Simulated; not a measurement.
# In2Nb2O8, PBE: a self-consistent calculation at fixed positions

Program: an electronic-structure code (development build), plane waves with its own PAW datasets. The cell is strained, with displaced atoms. It was generated, and needn't be a real material.

## Input

Lengths are in Å, energies in eV and positions fractional. Keys for the starting density, mixing and convergence are left out.

```yaml
crystal:
  lattice:
    - [5.184334, 0.067622, -0.141155]
    - [0.075863, 5.954437, -0.035618]
    - [-0.228772, -0.031093, 4.752726]
  atoms:
    - { symbol: In, position: [0.238032, 0.281689, 0.500512] }
    - { symbol: In, position: [0.732002, 0.696659, 0.542712] }
    - { symbol: Nb, position: [0.29039, 0.805206, 0.996949] }
    - { symbol: Nb, position: [0.752919, 0.14112, 0.949083] }
    - { symbol: O, position: [0.914812, 0.388986, 0.252916] }
    - { symbol: O, position: [0.583142, 0.385939, 0.773943] }
    - { symbol: O, position: [0.050339, 0.570719, 0.689966] }
    - { symbol: O, position: [0.492608, 0.651563, 0.279174] }
    - { symbol: O, position: [0.438708, 0.097235, 0.209301] }
    - { symbol: O, position: [0.095969, 0.074447, 0.843315] }
    - { symbol: O, position: [0.55455, 0.916988, 0.848149] }
    - { symbol: O, position: [0.959908, 0.907694, 0.199572] }
kpoints:
  mp_grid: { grid: [4, 3, 4], shift: [0.5, 0.5, 0.0] }
magnetization:
  spin_polarized: false
scf:
  occupations: { method: gaussian, width: 0.2737 }
  lower_state_search: "off"
hamiltonian:
  pseudopotentials: { kind: paw }
  xc: pbe
basis:
  ecutwfc: 420
```

## Result

- Free energy: -24838.3299 eV per cell, -2069.8608 eV per atom (its zero depends on the PAW datasets)
- Energy extrapolated to zero smearing: -24838.3299 eV per cell
- Valence electrons: 100
- k-points at the start of the run: 24
- Spin: not polarised

Electrons near each atom are the smooth valence density's integral over a sphere (radii in Å: In 1.40, Nb 1.40, O 0.95). The spheres may overlap, only waves up to 11 Å⁻¹ are summed, and the values aren't ionic charges.

| Atom | Electrons |
|---|---|
| In 1 | 11.59 |
| In 2 | 12.42 |
| Nb 3 | 12.29 |
| Nb 4 | 12.50 |
| O 5 | 5.62 |
| O 6 | 5.74 |
| O 7 | 5.72 |
| O 8 | 5.93 |
| O 9 | 5.72 |
| O 10 | 5.82 |
| O 11 | 6.13 |
| O 12 | 5.69 |

Long-wave Fourier components of the smooth valence density, as its integral over the cell times exp(-iG·r), in electrons:

| h k l | d, Å | Re | Im |
|---|---|---|---|
| 0 1 0 | 5.953 | 6.66 | 1.03 |
| 1 0 0 | 5.170 | -3.17 | 1.93 |
| 0 0 1 | 4.745 | 5.76 | 3.71 |
| 1 1 0 | 3.953 | -5.03 | -7.19 |
| 1 -1 0 | 3.856 | 0.84 | 1.78 |
| 0 1 -1 | 3.731 | 19.8 | 1.72 |
| 0 1 1 | 3.690 | 22.4 | -0.62 |
| 1 0 -1 | 3.634 | -0.37 | 0.49 |
| 1 0 1 | 3.372 | -5.73 | 0.52 |
| 1 1 -1 | 3.139 | 29.1 | 1.16 |
| 1 -1 -1 | 3.066 | -24.1 | 2.92 |
| 0 2 0 | 2.976 | -8.17 | -2.63 |
| 1 1 1 | 2.945 | 19.9 | 0.22 |
| 1 -1 1 | 2.924 | -21.0 | 1.32 |

This state isn't known to be the ground state.
